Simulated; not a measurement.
# Ti2S6Ba2, PBEsol: a self-consistent calculation at fixed positions

Program: an electronic-structure code (development build), plane waves with its own PAW datasets. The cell is strained, with displaced atoms. It was generated, and needn't be a real material.

## Input

Lengths are in Å, energies in eV and positions fractional. Keys for the starting density, mixing and convergence are left out.

```yaml
crystal:
  lattice:
    - [6.458877, 0.095041, 0.054609]
    - [-3.147131, 5.72711, -0.051083]
    - [0.046866, -0.023563, 5.798561]
  atoms:
    - { symbol: Ti, position: [0.985824, 0.98573, 0.996198] }
    - { symbol: Ti, position: [0.99441, 0.989305, 0.507958] }
    - { symbol: S, position: [0.163907, 0.315247, 0.270622] }
    - { symbol: S, position: [0.83671, 0.14036, 0.749985] }
    - { symbol: S, position: [0.649313, 0.824167, 0.269506] }
    - { symbol: S, position: [0.829843, 0.705444, 0.737704] }
    - { symbol: S, position: [0.16678, 0.851908, 0.266419] }
    - { symbol: S, position: [0.309171, 0.149552, 0.730296] }
    - { symbol: Ba, position: [0.341474, 0.674041, 0.72605] }
    - { symbol: Ba, position: [0.660432, 0.327487, 0.249844] }
kpoints:
  mp_grid: { grid: [3, 3, 3], shift: [0.5, 0.5, 0.5] }
magnetization:
  spin_polarized: false
scf:
  occupations: { method: fermi_dirac }
  lower_state_search: "off"
hamiltonian:
  pseudopotentials: { kind: paw }
  xc: pbesol
basis:
  ecutwfc: 420
```

## Result

- Free energy: -21997.7353 eV per cell, -2199.7735 eV per atom (its zero depends on the PAW datasets)
- Energy extrapolated to zero smearing: -21997.7214 eV per cell
- Valence electrons: 80
- k-points at the start of the run: 14
- Spin: not polarised

Electrons near each atom are the smooth valence density's integral over a sphere (radii in Å: Ti 1.40, S 1.32, Ba 1.40). The spheres may overlap, only waves up to 11 Å⁻¹ are summed, and the values aren't ionic charges.

| Atom | Electrons |
|---|---|
| Ti 1 | 11.48 |
| Ti 2 | 12.02 |
| S 3 | 5.40 |
| S 4 | 5.57 |
| S 5 | 5.38 |
| S 6 | 5.66 |
| S 7 | 5.49 |
| S 8 | 5.49 |
| Ba 9 | 7.34 |
| Ba 10 | 7.32 |

Long-wave Fourier components of the smooth valence density, as the integral over the cell of the density times exp(-iG·r), in electrons:

| h k l | d, Å | Re | Im |
|---|---|---|---|
| 0 0 1 | 5.798 | -3.80 | 0.67 |
| 0 1 0 | 5.773 | 21.6 | 2.39 |
| 1 0 0 | 5.706 | 17.8 | 0.69 |
| 1 -1 0 | 5.566 | 20.7 | 0.63 |
| 0 1 -1 | 4.108 | 3.83 | -2.68 |
| 1 0 1 | 4.088 | 2.33 | 3.23 |
| 0 1 1 | 4.073 | -4.05 | 1.23 |
| 1 -1 1 | 4.053 | -4.13 | 1.49 |
| 1 0 -1 | 4.046 | -1.85 | 0.27 |
| 1 -1 -1 | 3.979 | 3.12 | -1.98 |
| 1 1 0 | 3.349 | 17.6 | 1.16 |
| 1 -2 0 | 3.264 | 17.9 | -2.19 |
| 2 -1 0 | 3.228 | 17.0 | 0.46 |
| 1 1 1 | 2.901 | -0.54 | 1.34 |

This state isn't known to be the ground state.
